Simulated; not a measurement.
# Cl6Ru2, a composed functional: a self-consistent calculation at fixed positions

Program: an electronic-structure code (development build), plane waves with its own PAW datasets. The cell matches entry 1539543 of the Crystallography Open Database, at 0.994 times its volume per atom.

## Input

Lengths are in Å, energies in eV and positions fractional. Keys for the starting density, mixing and convergence are left out.

```yaml
crystal:
  lattice:
    - [6.113415, 0.0, 0.0]
    - [-3.056708, 5.294377, 0.0]
    - [0.0, 0.0, 5.642308]
  atoms:
    - { symbol: Cl, position: [0.31, 0.0, 0.25] }
    - { symbol: Cl, position: [0.31, 0.31, 0.75] }
    - { symbol: Cl, position: [0.0, 0.31, 0.25] }
    - { symbol: Cl, position: [0.69, 0.0, 0.75] }
    - { symbol: Cl, position: [0.69, 0.69, 0.25] }
    - { symbol: Cl, position: [0.0, 0.69, 0.75] }
    - { symbol: Ru, position: [0.0, 0.0, 0.0] }
    - { symbol: Ru, position: [0.0, 0.0, 0.5] }
kpoints:
  mp_grid: { grid: [2, 2, 2], shift: [0, 0, 0] }
magnetization:
  spin_polarized: false
scf:
  occupations: { method: gaussian, width: 0.0114 }
hamiltonian:
  pseudopotentials: { kind: paw }
  xc:
    exchange: pbe
    correlation: pbe
    exx: { coeff: 0.438, omega: 0.206 }
basis:
  ecutwfc: 420
```

## Result

The hybrid ran on the mesh above. Its free energy and density were then corrected to a 4×4×3 mesh, by adding the change that a PBE run showed between the two meshes.

- Free energy: -18252.2154 eV per cell, -2281.5269 eV per atom (its zero depends on the PAW datasets)
- Valence electrons: 74
- k-points at the start of the run: 4
- Spin: not polarised

Electrons near each atom are the smooth valence density's integral over a sphere (radii in Å: Cl 1.28, Ru 1.40). The spheres may overlap, only waves up to 11 Å⁻¹ are summed, and the values aren't ionic charges.

| Atom | Electrons |
|---|---|
| Cl 1 | 6.28 |
| Cl 2 | 6.28 |
| Cl 3 | 6.28 |
| Cl 4 | 6.28 |
| Cl 5 | 6.28 |
| Cl 6 | 6.28 |
| Ru 7 | 15.21 |
| Ru 8 | 15.21 |

Long-wave Fourier components of the smooth valence density, as the integral over the cell of the density times exp(-iG·r), in electrons:

| h k l | d, Å | Re | Im |
|---|---|---|---|
| 0 1 0 | 5.294 | 29.4 | 0.00 |
| 1 -1 0 | 5.294 | 29.4 | 0.00 |
| 1 0 0 | 5.294 | 29.4 | 0.00 |
| 1 -2 0 | 3.057 | 9.02 | 0.00 |
| 1 1 0 | 3.057 | 9.02 | 0.00 |
| 2 -1 0 | 3.057 | 9.02 | 0.00 |
| 0 0 2 | 2.821 | -1.13 | 0.00 |
| 1 -2 1 | 2.688 | -14.7 | 0.00 |
| 1 -2 -1 | 2.688 | 14.7 | 0.00 |
| 1 1 1 | 2.688 | -14.7 | 0.00 |
| 1 1 -1 | 2.688 | 14.7 | 0.00 |
| 2 -1 1 | 2.688 | 14.7 | 0.00 |
| 2 -1 -1 | 2.688 | -14.7 | 0.00 |
| 0 2 0 | 2.647 | 13.8 | 0.00 |

This state isn't known to be the ground state.
